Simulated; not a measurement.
# F12Cs4Mn2K2, a composed functional: a self-consistent calculation at fixed positions

Program: an electronic-structure code (development build), plane waves with its own PAW datasets. The cell is strained, with displaced atoms. It was generated, and needn't be a real material.

## Input

Lengths are in Å, energies in eV and positions fractional. Keys for the starting density, mixing and convergence are left out.

```yaml
crystal:
  lattice:
    - [-3.071734, 3.068644, 4.491557]
    - [6.141807, 0.046866, -0.033101]
    - [3.165466, 9.450024, -4.594118]
  atoms:
    - { symbol: F, position: [0.33958, 0.224579, 0.874851], spin: 0.0 }
    - { symbol: F, position: [0.86466, 0.217638, 0.387846], spin: 0.0 }
    - { symbol: F, position: [0.175581, 0.802417, 0.604676], spin: 0.0 }
    - { symbol: F, position: [0.669764, 0.77292, 0.107331], spin: 0.0 }
    - { symbol: F, position: [0.1263, 0.21163, 0.094053], spin: 0.0 }
    - { symbol: F, position: [0.587821, 0.195981, 0.600911], spin: 0.0 }
    - { symbol: F, position: [0.085889, 0.777533, 0.09676], spin: 0.0 }
    - { symbol: F, position: [0.608037, 0.78545, 0.605744], spin: 0.0 }
    - { symbol: F, position: [0.399136, 0.817947, 0.375106], spin: 0.0 }
    - { symbol: F, position: [0.908051, 0.812252, 0.896384], spin: 0.0 }
    - { symbol: F, position: [0.416722, 0.232759, 0.404827], spin: 0.0 }
    - { symbol: F, position: [0.898593, 0.20344, 0.90251], spin: 0.0 }
    - { symbol: Cs, position: [0.394141, 0.770555, 0.879997], spin: 0.0 }
    - { symbol: Cs, position: [0.871183, 0.773887, 0.377629], spin: 0.0 }
    - { symbol: Cs, position: [0.114025, 0.247875, 0.617103], spin: 0.0 }
    - { symbol: Cs, position: [0.637623, 0.282042, 0.117636], spin: 0.0 }
    - { symbol: Mn, position: [0.021739, 0.030656, 0.983143], spin: 4.5 }
    - { symbol: Mn, position: [0.543326, 0.007871, 0.498327], spin: 4.5 }
    - { symbol: K, position: [0.261339, 0.519572, 0.243523], spin: 0.0 }
    - { symbol: K, position: [0.748424, 0.516838, 0.759405], spin: 0.0 }
kpoints:
  mp_grid: { grid: [4, 4, 2], shift: [0.5, 0.5, 0.5] }
magnetization:
  spin_polarized: true
scf:
  occupations: { method: fermi_dirac }
hamiltonian:
  pseudopotentials: { kind: paw }
  xc: { exchange: pbe, correlation: none }
basis:
  ecutwfc: 420
```

## Result

- Free energy: -42745.6556 eV per cell, -2137.2828 eV per atom (its zero depends on the PAW datasets)
- Energy extrapolated to zero smearing: -42745.6325 eV per cell
- Valence electrons: 168
- k-points at the start of the run: 16
- Spin: collinear
- Total spin moment of the cell: about 8.0 μB

Electrons near each atom are the smooth valence density's integral over a sphere (radii in Å: F 0.96, Cs 1.40, Mn 1.40, K 1.40). The spheres may overlap, only waves up to 11 Å⁻¹ are summed, and the values aren't ionic charges. The spin moments are the program's own, from other spheres that don't overlap.

| Atom | Electrons | Spin moment, μB |
|---|---|---|
| F 1 | 6.75 | 0.08 |
| F 2 | 6.74 | 0.08 |
| F 3 | 6.70 | 0.05 |
| F 4 | 6.71 | 0.05 |
| F 5 | 6.76 | 0.03 |
| F 6 | 6.76 | 0.04 |
| F 7 | 6.73 | 0.01 |
| F 8 | 6.79 | 0.04 |
| F 9 | 6.71 | 0.02 |
| F 10 | 6.80 | 0.04 |
| F 11 | 6.71 | 0.00 |
| F 12 | 6.85 | 0.06 |
| Cs 13 | 6.70 | 0.00 |
| Cs 14 | 6.70 | 0.00 |
| Cs 15 | 6.70 | 0.00 |
| Cs 16 | 6.70 | 0.00 |
| Mn 17 | 16.70 | 2.86 |
| Mn 18 | 15.76 | 3.06 |
| K 19 | 7.93 | 0.00 |
| K 20 | 7.92 | 0.00 |

Long-wave Fourier components of the smooth valence density, as its integral over the cell times exp(-iG·r), in electrons:

| h k l | d, Å | Re | Im |
|---|---|---|---|
| 0 0 1 | 10.356 | 1.27 | 1.41 |
| 1 0 0 | 5.376 | -0.24 | 1.98 |
| 0 1 1 | 5.275 | -1.34 | 3.30 |
| 1 -1 0 | 5.246 | 4.48 | 2.79 |
| 0 0 2 | 5.178 | 31.5 | 3.73 |
| 1 0 1 | 5.099 | 29.1 | -3.08 |
| 1 -1 -1 | 5.098 | 26.6 | -5.34 |
| 0 1 0 | 5.048 | 31.1 | -1.96 |
| 1 0 -1 | 4.500 | 41.9 | -5.05 |
| 0 1 2 | 4.416 | 46.2 | -0.38 |
| 1 -1 1 | 4.351 | 45.2 | 0.70 |
| 1 -1 -2 | 4.107 | 2.83 | 0.13 |
| 1 0 2 | 4.050 | 2.34 | 4.80 |
| 0 1 -1 | 4.042 | -3.97 | -3.34 |

This state isn't known to be the ground state.
